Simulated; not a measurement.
# K2Si2Zn2, a composed functional: a self-consistent calculation at fixed positions

Program: an electronic-structure code (development build), plane waves with its own PAW datasets. The cell is a known structure type with other elements put in, at an estimated volume. It was generated, and needn't be a real material.

## Input

Lengths are in Å, energies in eV and positions fractional. Keys for the starting density, mixing and convergence are left out.

```yaml
crystal:
  lattice:
    - [2.194996, 3.801841, 0.0]
    - [-2.194996, 3.801841, 0.0]
    - [0.0, 0.0, 9.689603]
  atoms:
    - { symbol: K, position: [0.0, 0.0, 0.0] }
    - { symbol: K, position: [0.0, 0.0, 0.5] }
    - { symbol: Si, position: [0.3333, 0.3334, 0.25] }
    - { symbol: Si, position: [0.6666, 0.6667, 0.75] }
    - { symbol: Zn, position: [0.3333, 0.3334, 0.75] }
    - { symbol: Zn, position: [0.6666, 0.6667, 0.25] }
kpoints:
  mp_grid: { grid: [5, 5, 2], shift: [0.0, 0.0, 0.5] }
magnetization:
  spin_polarized: false
scf:
  occupations: { method: fermi_dirac }
  lower_state_search: "off"
hamiltonian:
  pseudopotentials: { kind: paw }
  xc: { exchange: r2scan, correlation: pbesol }
basis:
  ecutwfc: 500
```

## Result

- Free energy: -11034.8993 eV per cell, -1839.1499 eV per atom (its zero depends on the PAW datasets)
- Energy extrapolated to zero smearing: -11034.8109 eV per cell
- Valence electrons: 50
- k-points at the start of the run: 9
- Spin: not polarised

Electrons near each atom are the smooth valence density's integral over a sphere (radii in Å: K 1.40, Si 1.40, Zn 1.40). The spheres may overlap, only waves up to 11 Å⁻¹ are summed, and the values aren't ionic charges.

| Atom | Electrons |
|---|---|
| K 1 | 7.87 |
| K 2 | 7.87 |
| Si 3 | 3.13 |
| Si 4 | 3.13 |
| Zn 5 | 11.21 |
| Zn 6 | 11.21 |

Long-wave Fourier components of the smooth valence density, as its integral over the cell times exp(-iG·r), in electrons:

| h k l | d, Å | Re | Im |
|---|---|---|---|
| 0 0 2 | 4.845 | -11.9 | 0.00 |
| 0 1 0 | 3.802 | 0.82 | 0.00 |
| 1 0 0 | 3.802 | 0.82 | 0.00 |
| 1 1 0 | 3.802 | 0.83 | 0.00 |
| 0 1 1 | 3.539 | 13.1 | 0.00 |
| 0 1 -1 | 3.539 | -13.1 | 0.00 |
| 1 0 1 | 3.539 | 13.1 | 0.00 |
| 1 0 -1 | 3.539 | -13.1 | 0.00 |
| 1 1 1 | 3.539 | -13.1 | 0.00 |
| 1 1 -1 | 3.539 | 13.1 | 0.00 |
| 0 1 2 | 2.991 | 19.5 | 0.00 |
| 0 1 -2 | 2.991 | 19.5 | 0.00 |
| 1 0 2 | 2.991 | 19.5 | 0.00 |
| 1 0 -2 | 2.991 | 19.5 | 0.00 |

This state isn't known to be the ground state.
